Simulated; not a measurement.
# Y13P6, r2SCAN: a self-consistent calculation at fixed positions

Program: an electronic-structure code (development build), plane waves with its own PAW datasets. The system is an isolated atom, molecule or cluster in a periodic box.

## Input

Lengths are in Å, energies in eV and positions fractional. Keys for the starting density, mixing and convergence are left out.

```yaml
crystal:
  lattice:
    - [15.527885, 0.0, 0.0]
    - [0.0, 16.949594, 0.0]
    - [0.0, 0.0, 16.818164]
  atoms:
    - { symbol: "Y", position: [0.520486692, 0.735332885, 0.513639118] }
    - { symbol: "Y", position: [0.352259788, 0.637339347, 0.362663983] }
    - { symbol: "Y", position: [0.309272436, 0.626086142, 0.597638654] }
    - { symbol: "Y", position: [0.711100384, 0.607899353, 0.416784965] }
    - { symbol: "Y", position: [0.541744563, 0.510507836, 0.266735425] }
    - { symbol: "Y", position: [0.667905463, 0.597578964, 0.652147088] }
    - { symbol: "Y", position: [0.499176838, 0.498464126, 0.501181774] }
    - { symbol: P, position: [0.532328598, 0.622858447, 0.389561776] }
    - { symbol: "Y", position: [0.332174609, 0.402421038, 0.347736578] }
    - { symbol: "Y", position: [0.457112599, 0.487413474, 0.733264575] }
    - { symbol: P, position: [0.488461508, 0.611649099, 0.623330787] }
    - { symbol: "Y", position: [0.288899616, 0.391605801, 0.582562797] }
    - { symbol: P, position: [0.319946084, 0.515098256, 0.473104681] }
    - { symbol: "Y", position: [0.691069076, 0.373566741, 0.402835933] }
    - { symbol: "Y", position: [0.647002009, 0.362986905, 0.637081682] }
    - { symbol: P, position: [0.678665435, 0.484411323, 0.527034969] }
    - { symbol: "Y", position: [0.478810717, 0.264667115, 0.485237383] }
    - { symbol: P, position: [0.511551451, 0.387524893, 0.375260116] }
    - { symbol: P, position: [0.468801095, 0.376556585, 0.608906839] }
kpoints:
  mp_grid: { grid: [1, 1, 1], shift: [0.0, 0.0, 0.0] }
magnetization:
  spin_polarized: false
scf:
  occupations: { method: fermi_dirac }
  lower_state_search: "off"
hamiltonian:
  pseudopotentials: { kind: paw }
  xc: r2scan
total_charge: -1
basis:
  ecutwfc: 500
```

## Result

- Free energy: -54728.4466 eV per cell, -2880.4446 eV per atom (its zero depends on the PAW datasets)
- Energy extrapolated to zero smearing: -54728.0452 eV per cell
- Valence electrons: 174
- k-points at the start of the run: 1
- Spin: not polarised

Electrons near each atom are the smooth valence density's integral over a sphere (radii in Å: Y 1.40, P 1.39). The spheres may overlap, only waves up to 11 Å⁻¹ are summed, and the values aren't ionic charges.

| Atom | Electrons |
|---|---|
| Y 1 | 8.70 |
| Y 2 | 8.71 |
| Y 3 | 8.71 |
| Y 4 | 8.71 |
| Y 5 | 8.72 |
| Y 6 | 8.70 |
| Y 7 | 8.88 |
| P 8 | 4.53 |
| Y 9 | 8.70 |
| Y 10 | 8.71 |
| P 11 | 4.54 |
| Y 12 | 8.71 |
| P 13 | 4.54 |
| Y 14 | 8.71 |
| Y 15 | 8.72 |
| P 16 | 4.54 |
| Y 17 | 8.71 |
| P 18 | 4.54 |
| P 19 | 4.56 |

Long-wave Fourier components of the smooth valence density, as its integral over the cell times exp(-iG·r), in electrons:

| h k l | d, Å | Re | Im |
|---|---|---|---|
| 0 1 0 | 16.950 | -121 | -0.32 |
| 0 0 1 | 16.818 | -121 | -0.09 |
| 1 0 0 | 15.528 | -112 | -0.18 |
| 0 1 1 | 11.938 | 78.4 | 0.19 |
| 0 1 -1 | 11.938 | 78.6 | 0.21 |
| 1 1 0 | 11.450 | 75.7 | 0.41 |
| 1 -1 0 | 11.450 | 75.3 | -0.17 |
| 1 0 1 | 11.409 | 74.3 | 0.14 |
| 1 0 -1 | 11.409 | 75.9 | 0.07 |
| 1 1 1 | 9.464 | -45.9 | -0.21 |
| 1 1 -1 | 9.464 | -44.1 | -0.22 |
| 1 -1 1 | 9.464 | -45.4 | 0.17 |
| 1 -1 -1 | 9.464 | -45.1 | 0.04 |
| 0 2 0 | 8.475 | 28.4 | 0.50 |

This state isn't known to be the ground state.
